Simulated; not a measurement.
# O8Ta2In2, a composed functional: a self-consistent calculation at fixed positions

Program: an electronic-structure code (development build), plane waves with its own PAW datasets. The cell is strained, with displaced atoms. It was generated, and needn't be a real material.

## Input

Lengths are in Å, energies in eV and positions fractional. Keys for the starting density, mixing and convergence are left out.

```yaml
crystal:
  lattice:
    - [4.539454, 0.0184, 0.152052]
    - [0.021999, 5.617862, 0.043345]
    - [0.041754, 0.038206, 5.194067]
  atoms:
    - { symbol: O, position: [0.244747, 0.119327, 0.602846] }
    - { symbol: O, position: [0.752301, 0.117306, 0.900446] }
    - { symbol: O, position: [0.780049, 0.874713, 0.414401] }
    - { symbol: O, position: [0.251955, 0.891474, 0.115585] }
    - { symbol: O, position: [0.280921, 0.408777, 0.058097] }
    - { symbol: O, position: [0.708199, 0.398101, 0.421779] }
    - { symbol: O, position: [0.712984, 0.600626, 0.95332] }
    - { symbol: O, position: [0.302171, 0.604865, 0.56578] }
    - { symbol: Ta, position: [0.516588, 0.669006, 0.258771] }
    - { symbol: Ta, position: [0.497843, 0.326926, 0.734672] }
    - { symbol: In, position: [0.01808, 0.172022, 0.236008] }
    - { symbol: In, position: [0.999733, 0.817826, 0.756746] }
kpoints:
  mp_grid: { grid: [4, 3, 4], shift: [0.5, 0.5, 0.0] }
magnetization:
  spin_polarized: false
scf:
  occupations: { method: fermi_dirac }
  lower_state_search: "off"
hamiltonian:
  pseudopotentials: { kind: paw }
  xc:
    exchange: { pbe: { weight: 1.0, kappa: 1.027, mu: 0.16 } }
    correlation: pbesol
basis:
  ecutwfc: 420
```

## Result

- Free energy: -35367.5739 eV per cell, -2947.2978 eV per atom (its zero depends on the PAW datasets)
- Energy extrapolated to zero smearing: -35367.5739 eV per cell
- Valence electrons: 100
- k-points at the start of the run: 24
- Spin: not polarised

Electrons near each atom are the smooth valence density's integral over a sphere (radii in Å: O 0.95, Ta 1.40, In 1.40). The spheres may overlap, only waves up to 11 Å⁻¹ are summed, and the values aren't ionic charges.

| Atom | Electrons |
|---|---|
| O 1 | 5.85 |
| O 2 | 5.81 |
| O 3 | 5.82 |
| O 4 | 5.83 |
| O 5 | 5.85 |
| O 6 | 5.92 |
| O 7 | 5.90 |
| O 8 | 5.93 |
| Ta 9 | 12.65 |
| Ta 10 | 12.48 |
| In 11 | 11.95 |
| In 12 | 11.84 |

Long-wave Fourier components of the smooth valence density, as the integral over the cell of the density times exp(-iG·r), in electrons:

| h k l | d, Å | Re | Im |
|---|---|---|---|
| 0 1 0 | 5.617 | -1.79 | 0.46 |
| 0 0 1 | 5.189 | -0.10 | -0.74 |
| 1 0 0 | 4.538 | -2.89 | -0.31 |
| 0 1 1 | 3.840 | 2.22 | -0.31 |
| 0 1 -1 | 3.784 | -1.39 | -0.98 |
| 1 1 0 | 3.543 | 17.6 | -0.55 |
| 1 -1 0 | 3.517 | 21.1 | -1.57 |
| 1 0 1 | 3.488 | 2.11 | -0.17 |
| 1 0 -1 | 3.348 | 1.68 | 0.37 |
| 1 1 1 | 2.985 | -26.0 | -0.82 |
| 1 -1 1 | 2.943 | 19.3 | -0.48 |
| 1 -1 -1 | 2.881 | -21.5 | 2.49 |
| 1 1 -1 | 2.871 | 23.6 | -0.96 |
| 0 2 0 | 2.809 | -8.23 | -1.00 |

This state isn't known to be the ground state.
